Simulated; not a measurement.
# O2S2La2Cu2, BLYP with spin-orbit coupling: a self-consistent calculation at fixed positions

Program: an electronic-structure code (development build), plane waves with its own PAW datasets. The cell matches entry 1532334 of the Crystallography Open Database, at 1.005 times its volume per atom.

## Input

Lengths are in Å, energies in eV and positions fractional. Keys for the starting density, mixing and convergence are left out.

```yaml
crystal:
  lattice:
    - [4.003198, 0.0, 0.0]
    - [0.0, 4.003198, 0.0]
    - [0.0, 0.0, 8.532238]
  atoms:
    - { symbol: O, position: [0.25, 0.75, 0.0] }
    - { symbol: O, position: [0.75, 0.25, 0.0] }
    - { symbol: S, position: [0.25, 0.25, 0.661] }
    - { symbol: S, position: [0.75, 0.75, 0.339] }
    - { symbol: La, position: [0.25, 0.25, 0.1478] }
    - { symbol: La, position: [0.75, 0.75, 0.8522] }
    - { symbol: Cu, position: [0.25, 0.75, 0.5], spin: 1, spin_axis: [0.0, 0.0, 1.0] }
    - { symbol: Cu, position: [0.75, 0.25, 0.5], spin: 1, spin_axis: [0.0, 0.0, 1.0] }
kpoints:
  mp_grid: { grid: [5, 5, 2], shift: [0.0, 0.0, 0.5] }
magnetization:
  noncollinear: true
  spin_orbit: true
scf:
  occupations: { method: fermi_dirac }
hamiltonian:
  pseudopotentials: { kind: paw_fr }
  xc: blyp
basis:
  ecutwfc: 420
```

## Result

- Free energy: -28781.5419 eV per cell, -3597.6927 eV per atom (its zero depends on the PAW datasets)
- Energy extrapolated to zero smearing: -28781.5419 eV per cell
- Valence electrons: 84
- k-points at the start of the run: 6
- Spin: spinor wavefunctions, with every site's spin moment under 0.01 μB

Electrons near each atom are the smooth valence density's integral over a sphere (radii in Å: O 0.95, S 1.32, La 1.40, Cu 1.40). The spheres may overlap, only waves up to 11 Å⁻¹ are summed, and the values aren't ionic charges.

| Atom | Electrons |
|---|---|
| O 1 | 5.75 |
| O 2 | 5.75 |
| S 3 | 5.47 |
| S 4 | 5.47 |
| La 5 | 8.31 |
| La 6 | 8.31 |
| Cu 7 | 18.55 |
| Cu 8 | 18.55 |

Long-wave Fourier components of the smooth valence density, as its integral over the cell times exp(-iG·r), in electrons:

| h k l | d, Å | Re | Im |
|---|---|---|---|
| 0 0 1 | 8.532 | -19.3 | 0.00 |
| 0 0 2 | 4.266 | 36.5 | 0.00 |
| 0 1 1 | 3.624 | -2.57 | 0.00 |
| 0 1 -1 | 3.624 | 2.57 | 0.00 |
| 1 0 1 | 3.624 | -2.57 | 0.00 |
| 1 0 -1 | 3.624 | 2.57 | 0.00 |
| 0 1 2 | 2.919 | -12.0 | 0.00 |
| 0 1 -2 | 2.919 | 12.0 | 0.00 |
| 1 0 2 | 2.919 | -12.0 | 0.00 |
| 1 0 -2 | 2.919 | 12.0 | 0.00 |
| 0 0 3 | 2.844 | -21.8 | 0.00 |
| 1 1 0 | 2.831 | 25.1 | 0.00 |
| 1 -1 0 | 2.831 | -25.1 | 0.00 |
| 1 1 1 | 2.687 | -20.9 | 0.00 |

This state isn't known to be the ground state.
